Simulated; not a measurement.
# Fe2In4S8, revPBE: a self-consistent calculation at fixed positions

Program: an electronic-structure code (development build), plane waves with its own PAW datasets. The cell matches entry 9012326 of the Crystallography Open Database, at 0.992 times its volume per atom.

## Input

Lengths are in Å, energies in eV and positions fractional. Keys for the starting density, mixing and convergence are left out.

```yaml
crystal:
  lattice:
    - [0.0, 5.28475912, 5.28475912]
    - [5.28475912, 0.0, 5.28475912]
    - [5.28475912, 5.28475912, 0.0]
  atoms:
    - { symbol: Fe, position: [0.0, 0.0, 0.0] }
    - { symbol: Fe, position: [0.25, 0.25, 0.25] }
    - { symbol: In, position: [0.625, 0.625, 0.625] }
    - { symbol: In, position: [0.125, 0.625, 0.625] }
    - { symbol: In, position: [0.625, 0.625, 0.125] }
    - { symbol: In, position: [0.625, 0.125, 0.625] }
    - { symbol: S, position: [0.384, 0.384, 0.384] }
    - { symbol: S, position: [0.402, 0.866, 0.866] }
    - { symbol: S, position: [0.384, 0.384, 0.848] }
    - { symbol: S, position: [0.866, 0.402, 0.866] }
    - { symbol: S, position: [0.848, 0.384, 0.384] }
    - { symbol: S, position: [0.866, 0.866, 0.866] }
    - { symbol: S, position: [0.384, 0.848, 0.384] }
    - { symbol: S, position: [0.866, 0.866, 0.402] }
kpoints:
  mp_grid: { grid: [3, 3, 3], shift: [0.0, 0.0, 0.0] }
magnetization:
  spin_polarized: false
scf:
  occupations: { method: fermi_dirac, width: 0.0138 }
  lower_state_search: "off"
hamiltonian:
  pseudopotentials: { kind: paw }
  xc: revpbe
basis:
  ecutwfc: 420
```

## Result

- Free energy: -38621.0211 eV per cell, -2758.6444 eV per atom (its zero depends on the PAW datasets)
- Energy extrapolated to zero smearing: -38621.0119 eV per cell
- Valence electrons: 132
- k-points at the start of the run: 4
- Spin: not polarised

Electrons near each atom are the smooth valence density's integral over a sphere (radii in Å: Fe 1.40, In 1.40, S 1.32). The spheres may overlap, only waves up to 11 Å⁻¹ are summed, and the values aren't ionic charges.

| Atom | Electrons |
|---|---|
| Fe 1 | 15.23 |
| Fe 2 | 15.23 |
| In 3 | 11.57 |
| In 4 | 11.57 |
| In 5 | 11.57 |
| In 6 | 11.57 |
| S 7 | 5.40 |
| S 8 | 5.40 |
| S 9 | 5.40 |
| S 10 | 5.40 |
| S 11 | 5.40 |
| S 12 | 5.40 |
| S 13 | 5.40 |
| S 14 | 5.40 |

Long-wave Fourier components of the smooth valence density, as its integral over the cell times exp(-iG·r), in electrons:

| h k l | d, Å | Re | Im |
|---|---|---|---|
| 0 0 1 | 6.102 | -3.46 | 3.46 |
| 0 1 0 | 6.102 | -3.46 | 3.46 |
| 1 0 0 | 6.102 | -3.46 | 3.46 |
| 1 1 1 | 6.102 | -3.46 | -3.46 |
| 0 1 -1 | 3.737 | 25.6 | 0.00 |
| 1 0 -1 | 3.737 | 25.6 | 0.00 |
| 1 1 2 | 3.737 | 25.6 | 0.00 |
| 1 2 1 | 3.737 | 25.6 | 0.00 |
| 1 -1 0 | 3.737 | 25.6 | 0.00 |
| 2 1 1 | 3.737 | 25.6 | 0.00 |
| 1 1 -1 | 3.187 | 22.5 | -22.5 |
| 1 2 0 | 3.187 | 22.5 | 22.5 |
| 2 1 0 | 3.187 | 22.5 | 22.5 |
| 2 2 1 | 3.187 | 22.5 | -22.5 |

This state isn't known to be the ground state.
